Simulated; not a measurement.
# Au3Sm3In3, PBE: a self-consistent calculation at fixed positions

Program: an electronic-structure code (development build), plane waves with its own PAW datasets. The cell is a known structure type with other elements put in, at an estimated volume. It was generated, and needn't be a real material.

## Input

Lengths are in Å, energies in eV and positions fractional. Keys for the starting density, mixing and convergence are left out.

```yaml
crystal:
  lattice:
    - [3.88565047, 6.73014342, 0.0]
    - [-3.88565047, 6.73014342, 0.0]
    - [0.0, 0.0, 3.94779254]
  atoms:
    - { symbol: Au, position: [0.3333, 0.3334, 0.0] }
    - { symbol: Au, position: [0.6667, 0.6666, 0.0] }
    - { symbol: Sm, position: [0.585, 0.415, 0.5], spin: 5.0 }
    - { symbol: Sm, position: [0.415, 0.0, 0.5], spin: -5.0 }
    - { symbol: Sm, position: [0.0, 0.585, 0.5], spin: 5.0 }
    - { symbol: Au, position: [0.0, 0.0, 0.5] }
    - { symbol: In, position: [0.245, 0.755, 0.0] }
    - { symbol: In, position: [0.755, 0.0, 0.0] }
    - { symbol: In, position: [0.0, 0.245, 0.0] }
kpoints:
  mp_grid: { grid: [3, 3, 5], shift: [0.0, 0.0, 0.0] }
magnetization:
  spin_polarized: true
scf:
  occupations: { method: fermi_dirac }
hamiltonian:
  pseudopotentials: { kind: paw }
  xc: pbe
basis:
  ecutwfc: 420
```

## Result

- Free energy: -80981.2487 eV per cell, -8997.9165 eV per atom (its zero depends on the PAW datasets)
- Energy extrapolated to zero smearing: -80980.8737 eV per cell
- Valence electrons: 144
- k-points at the start of the run: 23 (the crystal's symmetry wasn't imposed)
- Spin: collinear
- Total spin moment of the cell: about 5.8 μB

Electrons near each atom are the smooth valence density's integral over a sphere (radii in Å: Au 1.40, Sm 1.40, In 1.40). The spheres may overlap, only waves up to 11 Å⁻¹ are summed, and the values aren't ionic charges. The spin moments are the program's own, from other spheres that don't overlap.

| Atom | Electrons | Spin moment, μB |
|---|---|---|
| Au 1 | 17.94 | 0.00 |
| Au 2 | 17.94 | 0.00 |
| Sm 3 | 13.78 | 5.58 |
| Sm 4 | 13.78 | -5.58 |
| Sm 5 | 13.78 | 5.58 |
| Au 6 | 18.07 | 0.00 |
| In 7 | 11.59 | -0.01 |
| In 8 | 11.59 | 0.00 |
| In 9 | 11.59 | -0.01 |

Long-wave Fourier components of the smooth valence density, as its integral over the cell times exp(-iG·r), in electrons:

| h k l | d, Å | Re | Im |
|---|---|---|---|
| 0 1 0 | 6.730 | 2.19 | 0.00 |
| 1 0 0 | 6.730 | 2.20 | 0.00 |
| 1 1 0 | 6.730 | 2.20 | 0.00 |
| 0 0 1 | 3.948 | 9.45 | 0.00 |
| 1 -1 0 | 3.886 | 20.4 | -2.62 |
| 1 2 0 | 3.886 | 20.4 | -2.62 |
| 2 1 0 | 3.886 | 20.4 | 2.62 |
| 0 1 1 | 3.405 | -10.0 | 0.00 |
| 0 1 -1 | 3.405 | -10.0 | 0.00 |
| 1 0 1 | 3.405 | -10.0 | 0.00 |
| 1 0 -1 | 3.405 | -10.0 | 0.00 |
| 1 1 1 | 3.405 | -10.0 | 0.00 |
| 1 1 -1 | 3.405 | -10.0 | 0.00 |
| 0 2 0 | 3.365 | 10.7 | 0.00 |

This state isn't known to be the ground state. An open f shell has many self-consistent states, and a run often ends in a higher one.
